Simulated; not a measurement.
# F6CaPb, PBE: a self-consistent calculation at fixed positions

Program: an electronic-structure code (development build), plane waves with its own PAW datasets. The cell is disordered. It was generated, and needn't be a real material.

## Input

Lengths are in Å, energies in eV and positions fractional. Keys for the starting density, mixing and convergence are left out.

```yaml
crystal:
  lattice:
    - [5.406175, 0.284212, -0.267893]
    - [0.089038, 5.790933, -0.593923]
    - [0.506037, -0.099136, 5.386825]
  atoms:
    - { symbol: F, position: [0.322663, 0.232579, 0.055788] }
    - { symbol: F, position: [0.614283, 0.020178, 0.677347] }
    - { symbol: F, position: [0.201459, 0.234273, 0.682732] }
    - { symbol: F, position: [0.518543, 0.303725, 0.44594] }
    - { symbol: F, position: [0.931313, 0.405637, 0.982884] }
    - { symbol: F, position: [0.560618, 0.430303, 0.837197] }
    - { symbol: Ca, position: [0.137926, 0.730019, 0.614085] }
    - { symbol: Pb, position: [0.650608, 0.848014, 0.152666] }
kpoints:
  mp_grid: { grid: [4, 3, 4], shift: [0.5, 0.5, 0.0] }
magnetization:
  spin_polarized: false
scf:
  occupations: { method: gaussian, width: 0.0135 }
  lower_state_search: "off"
hamiltonian:
  pseudopotentials: { kind: paw }
  xc: pbe
basis:
  ecutwfc: 420
```

## Result

- Free energy: -18563.7308 eV per cell, -2320.4664 eV per atom (its zero depends on the PAW datasets)
- Energy extrapolated to zero smearing: -18563.7307 eV per cell
- Valence electrons: 66
- k-points at the start of the run: 24
- Spin: not polarised

Electrons near each atom are the smooth valence density's integral over a sphere (radii in Å: F 0.96, Ca 1.40, Pb 1.40). The spheres may overlap, only waves up to 11 Å⁻¹ are summed, and the values aren't ionic charges.

| Atom | Electrons |
|---|---|
| F 1 | 6.44 |
| F 2 | 6.54 |
| F 3 | 6.48 |
| F 4 | 6.46 |
| F 5 | 6.48 |
| F 6 | 6.45 |
| Ca 7 | 8.07 |
| Pb 8 | 11.62 |

Long-wave Fourier components of the smooth valence density, as its integral over the cell times exp(-iG·r), in electrons:

| h k l | d, Å | Re | Im |
|---|---|---|---|
| 0 1 0 | 5.763 | -0.32 | -10.2 |
| 1 0 0 | 5.399 | -14.0 | 1.30 |
| 0 0 1 | 5.366 | 4.82 | 9.96 |
| 0 1 -1 | 4.190 | -11.5 | 1.04 |
| 1 1 0 | 4.103 | -15.0 | 9.62 |
| 1 0 1 | 3.909 | 7.94 | 9.99 |
| 1 -1 0 | 3.795 | 3.02 | -2.79 |
| 1 0 -1 | 3.710 | -6.10 | 3.07 |
| 0 1 1 | 3.708 | 1.56 | -6.12 |
| 1 1 -1 | 3.336 | -9.24 | -18.7 |
| 1 -1 1 | 3.285 | 9.59 | 1.94 |
| 1 1 1 | 3.188 | -13.0 | -5.31 |
| 1 -1 -1 | 2.941 | 0.06 | 8.96 |
| 0 2 0 | 2.882 | -11.3 | 14.1 |

This state isn't known to be the ground state.
